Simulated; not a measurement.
# Ti2Ag, PBEsol with spin-orbit coupling: a self-consistent calculation at fixed positions

Program: an electronic-structure code (development build), plane waves with its own PAW datasets. The cell is a known structure type with other elements put in, at an estimated volume. It was generated, and needn't be a real material.

## Input

Lengths are in Å, energies in eV and positions fractional. Keys for the starting density, mixing and convergence are left out.

```yaml
crystal:
  lattice:
    - [0.0, 2.769926, 0.0]
    - [2.769926, 0.0, 0.0]
    - [1.384963, 1.384963, -6.48733]
  atoms:
    - { symbol: Ti, position: [0.324, 0.324, 0.352] }
    - { symbol: Ti, position: [0.676, 0.676, 0.648] }
    - { symbol: Ag, position: [0.0, 0.0, 0.0] }
kpoints:
  mp_grid: { grid: [7, 7, 3], shift: [0.0, 0.0, 0.5] }
magnetization:
  noncollinear: true
  spin_orbit: true
scf:
  occupations: { method: methfessel_paxton, width: 0.0203 }
hamiltonian:
  pseudopotentials: { kind: paw_fr }
  xc: pbesol
basis:
  ecutwfc: 420
```

## Result

- Free energy: -12472.6422 eV per cell, -4157.5474 eV per atom (its zero depends on the PAW datasets)
- Energy extrapolated to zero smearing: -12472.6422 eV per cell
- Valence electrons: 43
- k-points at the start of the run: 44
- Spin: spinor wavefunctions, with every site's spin moment under 0.01 μB

Electrons near each atom are the smooth valence density's integral over a sphere (radii in Å: Ti 1.40, Ag 1.40). The spheres may overlap, only waves up to 11 Å⁻¹ are summed, and the values aren't ionic charges.

| Atom | Electrons |
|---|---|
| Ti 1 | 11.04 |
| Ti 2 | 11.04 |
| Ag 3 | 18.21 |

Long-wave Fourier components of the smooth valence density, as its integral over the cell times exp(-iG·r), in electrons:

| h k l | d, Å | Re | Im |
|---|---|---|---|
| 0 0 1 | 6.487 | 4.52 | 0.00 |
| 0 0 2 | 3.244 | 9.08 | 0.00 |
| 0 1 0 | 2.709 | 5.68 | 0.00 |
| 1 0 0 | 2.709 | 5.68 | 0.00 |
| 0 1 1 | 2.709 | 5.68 | 0.00 |
| 1 0 1 | 2.709 | 5.68 | 0.00 |
| 0 1 2 | 2.333 | 21.3 | 0.00 |
| 0 1 -1 | 2.333 | 21.3 | 0.00 |
| 1 0 2 | 2.333 | 21.3 | 0.00 |
| 1 0 -1 | 2.333 | 21.3 | 0.00 |
| 0 0 3 | 2.162 | 19.1 | 0.00 |
| 1 1 1 | 1.959 | 17.5 | 0.00 |
| 1 -1 0 | 1.959 | 17.5 | 0.00 |
| 0 1 3 | 1.894 | 1.14 | 0.00 |

This state isn't known to be the ground state.
